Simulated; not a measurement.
# O6HfNa2H6, BLYP: a self-consistent calculation at fixed positions

Program: an electronic-structure code (development build), plane waves with its own PAW datasets. The cell is strained, with displaced atoms. It was generated, and needn't be a real material.

## Input

Lengths are in Å, energies in eV and positions fractional. Keys for the starting density, mixing and convergence are left out.

```yaml
crystal:
  lattice:
    - [2.968568, 1.68881, 4.781732]
    - [-2.944295, 1.687793, 4.766723]
    - [0.011256, -3.437971, 4.79668]
  atoms:
    - { symbol: O, position: [0.598939, 0.848421, 0.298149] }
    - { symbol: O, position: [0.317859, 0.593849, 0.845746] }
    - { symbol: O, position: [0.872842, 0.266849, 0.59907] }
    - { symbol: O, position: [0.447985, 0.112467, 0.673527] }
    - { symbol: O, position: [0.704612, 0.431049, 0.136029] }
    - { symbol: O, position: [0.129183, 0.708519, 0.412972] }
    - { symbol: Hf, position: [0.493812, 0.481542, 0.506351] }
    - { symbol: Na, position: [0.817878, 0.845326, 0.833653] }
    - { symbol: Na, position: [0.177729, 0.162602, 0.155] }
    - { symbol: H, position: [0.657924, 0.92875, 0.364615] }
    - { symbol: H, position: [0.386902, 0.648832, 0.929664] }
    - { symbol: H, position: [0.911731, 0.375716, 0.660796] }
    - { symbol: H, position: [0.378382, 0.045286, 0.618301] }
    - { symbol: H, position: [0.626051, 0.370708, 0.076523] }
    - { symbol: H, position: [0.061554, 0.622879, 0.339165] }
kpoints:
  mp_grid: { grid: [4, 4, 4], shift: [0.0, 0.5, 0.0] }
magnetization:
  spin_polarized: false
scf:
  occupations: { method: fermi_dirac }
  lower_state_search: "off"
hamiltonian:
  pseudopotentials: { kind: paw }
  xc: blyp
basis:
  ecutwfc: 420
```

## Result

- Free energy: -22244.4744 eV per cell, -1482.9650 eV per atom (its zero depends on the PAW datasets)
- Energy extrapolated to zero smearing: -22244.4744 eV per cell
- Valence electrons: 86
- k-points at the start of the run: 32
- Spin: not polarised

Electrons near each atom are the smooth valence density's integral over a sphere (radii in Å: O 0.95, Hf 1.40, Na 1.40, H 0.66). The spheres may overlap, only waves up to 11 Å⁻¹ are summed, and the values aren't ionic charges.

| Atom | Electrons |
|---|---|
| O 1 | 5.87 |
| O 2 | 5.87 |
| O 3 | 5.83 |
| O 4 | 5.99 |
| O 5 | 5.94 |
| O 6 | 5.78 |
| Hf 7 | 24.55 |
| Na 8 | 8.46 |
| Na 9 | 8.32 |
| H 10 | 1.01 |
| H 11 | 0.97 |
| H 12 | 0.93 |
| H 13 | 1.19 |
| H 14 | 1.10 |
| H 15 | 0.79 |

Long-wave Fourier components of the smooth valence density, as its integral over the cell times exp(-iG·r), in electrons:

| h k l | d, Å | Re | Im |
|---|---|---|---|
| 0 0 1 | 4.840 | -20.4 | 1.44 |
| 1 0 0 | 4.824 | -21.4 | 1.25 |
| 0 1 0 | 4.810 | -17.7 | -0.99 |
| 1 1 1 | 4.782 | -33.2 | -2.70 |
| 1 0 1 | 4.185 | 15.5 | -0.61 |
| 0 1 1 | 4.169 | 15.7 | 2.99 |
| 1 1 0 | 4.154 | 16.3 | 2.57 |
| 1 0 -1 | 2.959 | 18.3 | 2.33 |
| 0 1 -1 | 2.958 | 15.6 | 1.36 |
| 1 -1 0 | 2.956 | 17.8 | 0.42 |
| 1 1 2 | 2.950 | 5.48 | 2.22 |
| 2 1 1 | 2.938 | 8.02 | 1.49 |
| 1 2 1 | 2.926 | 7.30 | 4.57 |
| 1 0 2 | 2.527 | -10.3 | -0.58 |

This state isn't known to be the ground state.
